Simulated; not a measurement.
# Re4Ti4WGa, a composed functional: a self-consistent calculation at fixed positions

Program: an electronic-structure code (development build), plane waves with its own PAW datasets. The cell is a stack of two films. It was generated, and needn't be a real material.

## Input

Lengths are in Å, energies in eV and positions fractional. Keys for the starting density, mixing and convergence are left out.

```yaml
crystal:
  lattice:
    - [3.234803, -0.01186, -0.013815]
    - [0.818681, 3.031832, -0.01776]
    - [-0.070473, -0.077874, 16.319647]
  atoms:
    - { symbol: Re, position: [0.157343, 0.344112, 0.146328] }
    - { symbol: Re, position: [0.183236, 0.348369, 0.338708] }
    - { symbol: Re, position: [0.121463, 0.345172, 0.531447] }
    - { symbol: Re, position: [0.151256, 0.333933, 0.733049] }
    - { symbol: Ti, position: [0.651323, 0.837767, 0.051629] }
    - { symbol: Ti, position: [0.690267, 0.832868, 0.24669] }
    - { symbol: Ti, position: [0.644415, 0.862434, 0.43755] }
    - { symbol: Ti, position: [0.673561, 0.855459, 0.635355] }
    - { symbol: W, position: [0.799783, 0.909282, 0.843971] }
    - { symbol: Ga, position: [0.110749, 0.214303, 0.93833] }
kpoints:
  mp_grid: { grid: [6, 6, 2], shift: [0.0, 0.0, 0.5] }
magnetization:
  spin_polarized: false
scf:
  occupations: { method: cold, width: 0.0479 }
  lower_state_search: "off"
hamiltonian:
  pseudopotentials: { kind: paw }
  xc:
    exchange: { pbe: { weight: 1.0, kappa: 0.995, mu: 0.1308 } }
    correlation: lyp
basis:
  ecutwfc: 420
```

## Result

- Free energy: -66768.2590 eV per cell, -6676.8259 eV per atom (its zero depends on the PAW datasets)
- Energy extrapolated to zero smearing: -66768.2580 eV per cell
- Valence electrons: 135
- k-points at the start of the run: 36
- Spin: not polarised

Electrons near each atom are the smooth valence density's integral over a sphere (radii in Å: Re 1.40, Ti 1.40, W 1.40, Ga 1.40). The spheres may overlap, only waves up to 11 Å⁻¹ are summed, and the values aren't ionic charges.

| Atom | Electrons |
|---|---|
| Re 1 | 13.79 |
| Re 2 | 13.86 |
| Re 3 | 13.78 |
| Re 4 | 13.75 |
| Ti 5 | 11.14 |
| Ti 6 | 11.49 |
| Ti 7 | 11.47 |
| Ti 8 | 11.32 |
| W 9 | 12.67 |
| Ga 10 | 12.74 |

Long-wave Fourier components of the smooth valence density, as its integral over the cell times exp(-iG·r), in electrons:

| h k l | d, Å | Re | Im |
|---|---|---|---|
| 0 0 1 | 16.319 | -2.59 | -1.63 |
| 0 0 2 | 8.159 | -2.37 | 0.91 |
| 0 0 3 | 5.439 | -2.56 | 0.09 |
| 0 0 4 | 4.080 | -2.53 | 0.88 |
| 0 0 5 | 3.264 | -8.84 | 3.79 |
| 1 0 0 | 3.126 | 13.8 | -0.79 |
| 1 0 -1 | 3.074 | 6.53 | -6.54 |
| 1 0 1 | 3.067 | 2.95 | 8.28 |
| 0 1 0 | 3.035 | 6.84 | -8.65 |
| 0 1 -1 | 2.989 | 2.94 | -7.41 |
| 0 1 1 | 2.978 | 9.86 | 3.11 |
| 1 0 -2 | 2.925 | -1.58 | -4.42 |
| 1 0 2 | 2.913 | -0.61 | 5.80 |
| 0 1 -2 | 2.853 | 0.51 | -6.77 |

This state isn't known to be the ground state.
